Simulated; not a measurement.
# Co4O3CH6, PBE +U: a self-consistent calculation at fixed positions

Program: an electronic-structure code (development build), plane waves with its own PAW datasets. The cell is a known structure type with other elements put in, at an estimated volume. It was generated, and needn't be a real material.

## Input

Lengths are in Å, energies in eV and positions fractional. Keys for the starting density, mixing and convergence are left out.

```yaml
crystal:
  lattice:
    - [4.56536531, 3.70458208, 3.17343175]
    - [4.56536531, -3.70458208, 3.17343175]
    - [1.89549901, 0.0, -3.17343175]
  atoms:
    - { symbol: Co, position: [0.5464, 0.5464, 0.0013] }
    - { symbol: O, position: [0.6512, 0.6512, 0.1753] }
    - { symbol: O, position: [0.6515, 0.3499, 0.9057] }
    - { symbol: O, position: [0.3499, 0.6515, 0.9057] }
    - { symbol: C, position: [0.2, 0.2, 0.4] }
    - { symbol: Co, position: [0.0971, 0.0971, 0.2177] }
    - { symbol: Co, position: [0.4119, 0.1053, 0.484] }
    - { symbol: Co, position: [0.1053, 0.4119, 0.484] }
    - { symbol: H, position: [0.201975, 0.941538, 0.141109] }
    - { symbol: H, position: [0.941538, 0.201975, 0.141109] }
    - { symbol: H, position: [0.471884, 0.183399, 0.687364] }
    - { symbol: H, position: [0.183399, 0.471884, 0.687364] }
    - { symbol: H, position: [0.469116, 0.952683, 0.354599] }
    - { symbol: H, position: [0.952683, 0.469116, 0.354599] }
kpoints:
  mp_grid: { grid: [3, 3, 5], shift: [0.5, 0.5, 0.0] }
magnetization:
  spin_polarized: true
scf:
  occupations: { method: gaussian, width: 0.0407 }
hamiltonian:
  pseudopotentials: { kind: paw }
  xc: pbe
  hubbard:
    projectors: all-electron-ortho-atomic
    sites: [{ species: Co, l: d, u_eff: 5.1 }]
basis:
  ecutwfc: 420
```

## Result

- Free energy: -22475.6216 eV per cell, -1605.4015 eV per atom (its zero depends on the PAW datasets)
- Energy extrapolated to zero smearing: -22475.6216 eV per cell
- Valence electrons: 96
- k-points at the start of the run: 16
- Spin: collinear
- Total spin moment of the cell: about 2.0 μB

Electrons near each atom are the smooth valence density's integral over a sphere (radii in Å: Co 1.39, O 0.95, C 1.06, H 0.66). The spheres may overlap, only waves up to 11 Å⁻¹ are summed, and the values aren't ionic charges. The spin moments are the program's own, from other spheres that don't overlap.

| Atom | Electrons | Spin moment, μB |
|---|---|---|
| Co 1 | 25.00 | 0.81 |
| O 2 | 6.57 | 0.17 |
| O 3 | 6.73 | 0.14 |
| O 4 | 6.73 | 0.14 |
| C 5 | 9.55 | 0.00 |
| Co 6 | 19.39 | 0.00 |
| Co 7 | 19.26 | 0.01 |
| Co 8 | 19.26 | 0.01 |
| H 9 | 1.41 | 0.00 |
| H 10 | 1.41 | 0.00 |
| H 11 | 1.41 | 0.00 |
| H 12 | 1.41 | 0.00 |
| H 13 | 1.41 | 0.00 |
| H 14 | 1.41 | 0.00 |

Long-wave Fourier components of the smooth valence density, as its integral over the cell times exp(-iG·r), in electrons:

| h k l | d, Å | Re | Im |
|---|---|---|---|
| 0 1 0 | 6.161 | -11.2 | -22.7 |
| 1 0 0 | 6.161 | -11.2 | -22.7 |
| 1 1 0 | 5.547 | -7.68 | -27.8 |
| 1 -1 0 | 3.705 | 20.6 | 0.00 |
| 0 0 1 | 3.688 | -3.69 | -18.0 |
| 1 2 0 | 3.309 | -11.4 | 14.2 |
| 2 1 0 | 3.309 | -11.4 | 14.2 |
| 0 1 -1 | 3.219 | -8.38 | 33.3 |
| 1 0 -1 | 3.219 | -8.38 | 33.3 |
| 1 1 -1 | 3.173 | 66.3 | -19.1 |
| 0 1 1 | 3.112 | -21.1 | 8.26 |
| 1 0 1 | 3.112 | -21.1 | 8.26 |
| 0 2 0 | 3.081 | 18.5 | -25.1 |
| 2 0 0 | 3.081 | 18.5 | -25.1 |

This state isn't known to be the ground state.
